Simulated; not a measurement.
# Cs4Au3, r2SCAN: a self-consistent calculation at fixed positions

Program: an electronic-structure code (development build), plane waves with its own PAW datasets. The cell is a crystal's, with a point defect. It was generated, and needn't be a real material.

## Input

Lengths are in Å, energies in eV and positions fractional. Keys for the starting density, mixing and convergence are left out.

```yaml
crystal:
  lattice:
    - [-3.427153, 3.459644, 6.885978]
    - [3.352474, -3.370593, 6.804113]
    - [3.398894, 3.424199, 0.003593]
  atoms:
    - { symbol: Cs, position: [0.994079, 0.998667, 0.01596] }
    - { symbol: Cs, position: [0.992616, 0.493208, 0.483253] }
    - { symbol: Cs, position: [0.491372, 0.003943, 0.479063] }
    - { symbol: Cs, position: [0.502452, 0.507807, 0.985432] }
    - { symbol: Au, position: [0.26102, 0.249247, 0.005784] }
    - { symbol: Au, position: [0.744634, 0.257729, 0.495892] }
    - { symbol: Au, position: [0.739715, 0.750612, 0.023243] }
kpoints:
  mp_grid: { grid: [3, 3, 4], shift: [0.0, 0.0, 0.5] }
magnetization:
  spin_polarized: false
scf:
  occupations: { method: fermi_dirac, width: 0.0345 }
  lower_state_search: "off"
hamiltonian:
  pseudopotentials: { kind: paw }
  xc: r2scan
basis:
  ecutwfc: 500
```

## Result

- Free energy: -62235.6079 eV per cell, -8890.8011 eV per atom (its zero depends on the PAW datasets)
- Energy extrapolated to zero smearing: -62235.5959 eV per cell
- Valence electrons: 93
- k-points at the start of the run: 18
- Spin: not polarised

Electrons near each atom are the smooth valence density's integral over a sphere (radii in Å: Cs 1.40, Au 1.40). The spheres may overlap, only waves up to 11 Å⁻¹ are summed, and the values aren't ionic charges.

| Atom | Electrons |
|---|---|
| Cs 1 | 6.68 |
| Cs 2 | 6.70 |
| Cs 3 | 6.70 |
| Cs 4 | 6.69 |
| Au 5 | 17.85 |
| Au 6 | 17.85 |
| Au 7 | 17.86 |

Long-wave Fourier components of the smooth valence density, as its integral over the cell times exp(-iG·r), in electrons:

| h k l | d, Å | Re | Im |
|---|---|---|---|
| 1 0 0 | 7.936 | -2.99 | 18.2 |
| 0 1 0 | 7.810 | -0.70 | -17.9 |
| 1 1 0 | 6.844 | -17.4 | -1.15 |
| 0 0 1 | 4.825 | 15.7 | -4.64 |
| 1 -1 0 | 4.811 | 15.8 | -1.48 |
| 2 1 0 | 4.150 | 3.56 | 15.3 |
| 1 0 1 | 4.135 | 0.50 | -15.2 |
| 0 1 -1 | 4.114 | -0.32 | 16.2 |
| 1 0 -1 | 4.110 | -3.47 | -14.0 |
| 1 2 0 | 4.096 | 0.76 | -13.3 |
| 0 1 1 | 4.095 | 2.02 | 14.1 |
| 2 0 0 | 3.968 | -24.5 | 0.29 |
| 1 1 1 | 3.946 | -24.9 | 3.99 |
| 1 1 -1 | 3.941 | -24.6 | -2.54 |

This state isn't known to be the ground state.
